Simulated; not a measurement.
# In3F3Pt3, PBE: a self-consistent calculation at fixed positions

Program: an electronic-structure code (development build), plane waves with its own PAW datasets. The cell is a known structure type with other elements put in, then strained and with its atoms displaced. It was generated, and needn't be a real material.

## Input

Lengths are in Å, energies in eV and positions fractional. Keys for the starting density, mixing and convergence are left out.

```yaml
crystal:
  lattice:
    - [3.418025, 5.924832, 0.00191]
    - [-3.389961, 5.908629, 0.036269]
    - [-0.017451, 0.011196, 3.493881]
  atoms:
    - { symbol: In, position: [0.236731, 0.777813, 0.985277] }
    - { symbol: In, position: [0.77482, 0.004352, 0.014991] }
    - { symbol: In, position: [0.001049, 0.223056, 0.989499] }
    - { symbol: F, position: [0.56448, 0.414789, 0.487448] }
    - { symbol: F, position: [0.406284, 0.002658, 0.502168] }
    - { symbol: F, position: [0.986334, 0.601743, 0.487444] }
    - { symbol: Pt, position: [0.345922, 0.337878, 0.994471] }
    - { symbol: Pt, position: [0.685784, 0.654219, 0.993663] }
    - { symbol: Pt, position: [0.989922, 0.986832, 0.54122] }
kpoints:
  mp_grid: { grid: [3, 3, 5], shift: [0.5, 0.5, 0.5] }
magnetization:
  spin_polarized: false
scf:
  occupations: { method: fermi_dirac }
  lower_state_search: "off"
hamiltonian:
  pseudopotentials: { kind: paw }
  xc: pbe
basis:
  ecutwfc: 420
```

## Result

- Free energy: -56775.3693 eV per cell, -6308.3744 eV per atom (its zero depends on the PAW datasets)
- Energy extrapolated to zero smearing: -56775.3093 eV per cell
- Valence electrons: 114
- k-points at the start of the run: 23
- Spin: not polarised

Electrons near each atom are the smooth valence density's integral over a sphere (radii in Å: In 1.40, F 0.96, Pt 1.40). The spheres may overlap, only waves up to 11 Å⁻¹ are summed, and the values aren't ionic charges.

| Atom | Electrons |
|---|---|
| In 1 | 12.11 |
| In 2 | 12.32 |
| In 3 | 12.01 |
| F 4 | 6.59 |
| F 5 | 6.58 |
| F 6 | 6.58 |
| Pt 7 | 16.70 |
| Pt 8 | 16.72 |
| Pt 9 | 18.23 |

Long-wave Fourier components of the smooth valence density, as its integral over the cell times exp(-iG·r), in electrons:

| h k l | d, Å | Re | Im |
|---|---|---|---|
| 1 1 0 | 5.917 | 10.9 | 3.08 |
| 1 0 0 | 5.913 | 9.22 | 1.84 |
| 0 1 0 | 5.889 | 8.88 | 1.01 |
| 0 0 1 | 3.494 | 20.4 | 3.83 |
| 2 1 0 | 3.420 | 20.7 | -5.95 |
| 1 2 0 | 3.406 | 24.6 | 3.02 |
| 1 -1 0 | 3.404 | 24.8 | -0.69 |
| 0 1 1 | 3.021 | -9.24 | 0.92 |
| 1 1 1 | 3.017 | -5.59 | 0.89 |
| 1 0 -1 | 3.015 | -8.91 | -2.13 |
| 1 0 1 | 3.001 | -6.11 | 3.50 |
| 1 1 -1 | 3.000 | -7.89 | -5.02 |
| 0 1 -1 | 2.989 | -8.23 | -4.43 |
| 2 2 0 | 2.958 | 1.84 | 5.27 |

This state isn't known to be the ground state.
